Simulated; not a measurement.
# Nd3Rh3Tm3, a composed functional: a self-consistent calculation at fixed positions

Program: an electronic-structure code (development build), plane waves with its own PAW datasets. The cell is a known structure type with other elements put in, at an estimated volume. It was generated, and needn't be a real material.

## Input

Lengths are in Å, energies in eV and positions fractional. Keys for the starting density, mixing and convergence are left out.

```yaml
crystal:
  lattice:
    - [3.79815, 6.578585, 0.0]
    - [-3.79815, 6.578585, 0.0]
    - [0.0, 0.0, 3.719032]
  atoms:
    - { symbol: Nd, position: [0.7349, 0.2651, 0.5] }
    - { symbol: Nd, position: [0.2651, 0.0, 0.5] }
    - { symbol: Nd, position: [0.0, 0.7349, 0.5] }
    - { symbol: Rh, position: [0.3333, 0.3334, 0.5] }
    - { symbol: Rh, position: [0.6667, 0.6666, 0.5] }
    - { symbol: Tm, position: [0.40225, 0.59775, 0.0] }
    - { symbol: Tm, position: [0.59775, 0.0, 0.0] }
    - { symbol: Tm, position: [0.0, 0.40225, 0.0] }
    - { symbol: Rh, position: [0.0, 0.0, 0.0] }
kpoints:
  mp_grid: { grid: [3, 3, 5], shift: [0.0, 0.0, 0.0] }
magnetization:
  spin_polarized: false
scf:
  occupations: { method: fermi_dirac }
  lower_state_search: "off"
hamiltonian:
  pseudopotentials: { kind: paw }
  xc: { exchange: { slater: 0.47, rpbe: 0.53 }, correlation: vwn5 }
basis:
  ecutwfc: 420
```

## Result

- Free energy: -79542.4403 eV per cell, -8838.0489 eV per atom (its zero depends on the PAW datasets)
- Energy extrapolated to zero smearing: -79541.3181 eV per cell
- Valence electrons: 162
- k-points at the start of the run: 12
- Spin: not polarised

Electrons near each atom are the smooth valence density's integral over a sphere (radii in Å: Nd 1.40, Rh 1.40, Tm 1.40). The spheres may overlap, only waves up to 11 Å⁻¹ are summed, and the values aren't ionic charges.

| Atom | Electrons |
|---|---|
| Nd 1 | 11.95 |
| Nd 2 | 11.95 |
| Nd 3 | 11.95 |
| Rh 4 | 16.39 |
| Rh 5 | 16.39 |
| Tm 6 | 21.11 |
| Tm 7 | 21.11 |
| Tm 8 | 21.11 |
| Rh 9 | 16.68 |

Long-wave Fourier components of the smooth valence density, as its integral over the cell times exp(-iG·r), in electrons:

| h k l | d, Å | Re | Im |
|---|---|---|---|
| 0 1 0 | 6.579 | -3.79 | 0.00 |
| 1 0 0 | 6.579 | -3.78 | 0.00 |
| 1 1 0 | 6.579 | -3.78 | 0.00 |
| 1 -1 0 | 3.798 | 5.12 | 18.8 |
| 1 2 0 | 3.798 | 5.12 | 18.8 |
| 2 1 0 | 3.798 | 5.12 | -18.8 |
| 0 0 1 | 3.719 | 15.3 | 0.00 |
| 0 2 0 | 3.289 | 20.7 | 0.00 |
| 2 0 0 | 3.289 | 20.7 | 0.00 |
| 2 2 0 | 3.289 | 20.7 | 0.00 |
| 0 1 1 | 3.237 | 6.58 | 0.00 |
| 0 1 -1 | 3.237 | 6.58 | 0.00 |
| 1 0 1 | 3.237 | 6.57 | 0.00 |
| 1 0 -1 | 3.237 | 6.57 | 0.00 |

This state isn't known to be the ground state.
